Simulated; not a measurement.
# VO3Sr, PBE: a self-consistent calculation at fixed positions

Program: an electronic-structure code (development build), plane waves with its own PAW datasets. The cell is a known structure type with other elements put in, at an estimated volume. It was generated, and needn't be a real material.

## Input

Lengths are in Å, energies in eV and positions fractional. Keys for the starting density, mixing and convergence are left out.

```yaml
crystal:
  lattice:
    - [3.87340474, 0.0, 0.0]
    - [0.0, 3.87340474, 0.0]
    - [0.0, 0.0, 3.87340474]
  atoms:
    - { symbol: V, position: [0.0, 0.0, 0.0], spin: 1.0 }
    - { symbol: O, position: [0.5, 0.0, 0.0] }
    - { symbol: O, position: [0.0, 0.5, 0.0] }
    - { symbol: O, position: [0.0, 0.0, 0.5] }
    - { symbol: Sr, position: [0.5, 0.5, 0.5] }
kpoints:
  mp_grid: { grid: [5, 5, 5], shift: [0.0, 0.0, 0.0] }
magnetization:
  spin_polarized: true
scf:
  occupations: { method: gaussian, width: 0.0641 }
hamiltonian:
  pseudopotentials: { kind: paw }
  xc: pbe
basis:
  ecutwfc: 420
```

## Result

- Free energy: -8165.2322 eV per cell, -1633.0464 eV per atom (its zero depends on the PAW datasets)
- Energy extrapolated to zero smearing: -8165.2294 eV per cell
- Valence electrons: 41
- k-points at the start of the run: 10
- Spin: collinear
- Total spin moment of the cell: about 0.8 μB

Electrons near each atom are the smooth valence density's integral over a sphere (radii in Å: V 1.40, O 0.95, Sr 1.40). The spheres may overlap, only waves up to 11 Å⁻¹ are summed, and the values aren't ionic charges. The spin moments are the program's own, from other spheres that don't overlap.

| Atom | Electrons | Spin moment, μB |
|---|---|---|
| V 1 | 13.35 | 0.58 |
| O 2 | 5.72 | 0.00 |
| O 3 | 5.72 | 0.00 |
| O 4 | 5.72 | 0.00 |
| Sr 5 | 8.07 | 0.00 |

Long-wave Fourier components of the smooth valence density, as its integral over the cell times exp(-iG·r), in electrons:

| h k l | d, Å | Re | Im |
|---|---|---|---|
| 0 0 1 | 3.873 | 8.64 | 0.00 |
| 0 1 0 | 3.873 | 8.64 | 0.00 |
| 1 0 0 | 3.873 | 8.64 | 0.00 |
| 0 1 1 | 2.739 | 7.55 | 0.00 |
| 0 1 -1 | 2.739 | 7.55 | 0.00 |
| 1 0 1 | 2.739 | 7.55 | 0.00 |
| 1 0 -1 | 2.739 | 7.55 | 0.00 |
| 1 1 0 | 2.739 | 7.55 | 0.00 |
| 1 -1 0 | 2.739 | 7.55 | 0.00 |
| 1 1 1 | 2.236 | -7.06 | 0.00 |
| 1 1 -1 | 2.236 | -7.06 | 0.00 |
| 1 -1 1 | 2.236 | -7.06 | 0.00 |
| 1 -1 -1 | 2.236 | -7.06 | 0.00 |
| 0 0 2 | 1.937 | 16.2 | 0.00 |

This state isn't known to be the ground state.
